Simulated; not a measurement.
# B2Ca2, a composed functional: a self-consistent calculation at fixed positions

Program: an electronic-structure code (development build), plane waves with its own PAW datasets. The cell is a known structure type with other elements put in, at an estimated volume. It was generated, and needn't be a real material.

## Input

Lengths are in Å, energies in eV and positions fractional. Keys for the starting density, mixing and convergence are left out.

```yaml
crystal:
  lattice:
    - [-3.628705, 0.0, 0.0]
    - [0.0, -4.259784, 0.0]
    - [0.0, 2.129892, 5.009191]
  atoms:
    - { symbol: B, position: [0.75, 0.07, 0.14] }
    - { symbol: B, position: [0.25, 0.93, 0.86] }
    - { symbol: Ca, position: [0.75, 0.36, 0.72] }
    - { symbol: Ca, position: [0.25, 0.64, 0.28] }
kpoints:
  mp_grid: { grid: [3, 3, 2], shift: [0, 0, 0] }
magnetization:
  spin_polarized: false
scf:
  occupations: { method: fermi_dirac }
hamiltonian:
  pseudopotentials: { kind: paw }
  xc:
    exchange: pbe
    correlation: pbe
    exx: { coeff: 0.415, omega: 0.185 }
basis:
  ecutwfc: 420
```

## Result

The hybrid ran on the mesh above. Its free energy and density were then corrected to a 5×5×4 mesh, by adding the change that a PBE run showed between the two meshes.

- Free energy: -3946.0343 eV per cell, -986.5086 eV per atom (its zero depends on the PAW datasets)
- Valence electrons: 26
- k-points at the start of the run: 8
- Spin: not polarised

Electrons near each atom are the smooth valence density's integral over a sphere (radii in Å: B 1.15, Ca 1.40). The spheres may overlap, only waves up to 11 Å⁻¹ are summed, and the values aren't ionic charges.

| Atom | Electrons |
|---|---|
| B 1 | 2.34 |
| B 2 | 2.34 |
| Ca 3 | 8.44 |
| Ca 4 | 8.44 |

Long-wave Fourier components of the smooth valence density, as its integral over the cell times exp(-iG·r), in electrons:

| h k l | d, Å | Re | Im |
|---|---|---|---|
| 0 0 1 | 5.009 | 0.12 | 0.00 |
| 0 1 0 | 3.920 | -5.04 | 0.00 |
| 0 1 -1 | 3.920 | -5.05 | 0.00 |
| 1 0 1 | 2.939 | -8.80 | 0.00 |
| 1 0 -1 | 2.939 | 8.80 | 0.00 |
| 1 1 0 | 2.663 | 8.75 | 0.00 |
| 1 1 -1 | 2.663 | -8.74 | 0.00 |
| 1 -1 0 | 2.663 | -8.75 | 0.00 |
| 1 -1 1 | 2.663 | 8.74 | 0.00 |
| 0 1 1 | 2.628 | 9.05 | 0.00 |
| 0 1 -2 | 2.628 | 9.04 | 0.00 |
| 0 0 2 | 2.505 | -9.31 | 0.00 |
| 0 2 -1 | 2.130 | 8.72 | 0.00 |
| 1 1 1 | 2.128 | 4.64 | 0.00 |

This state isn't known to be the ground state.
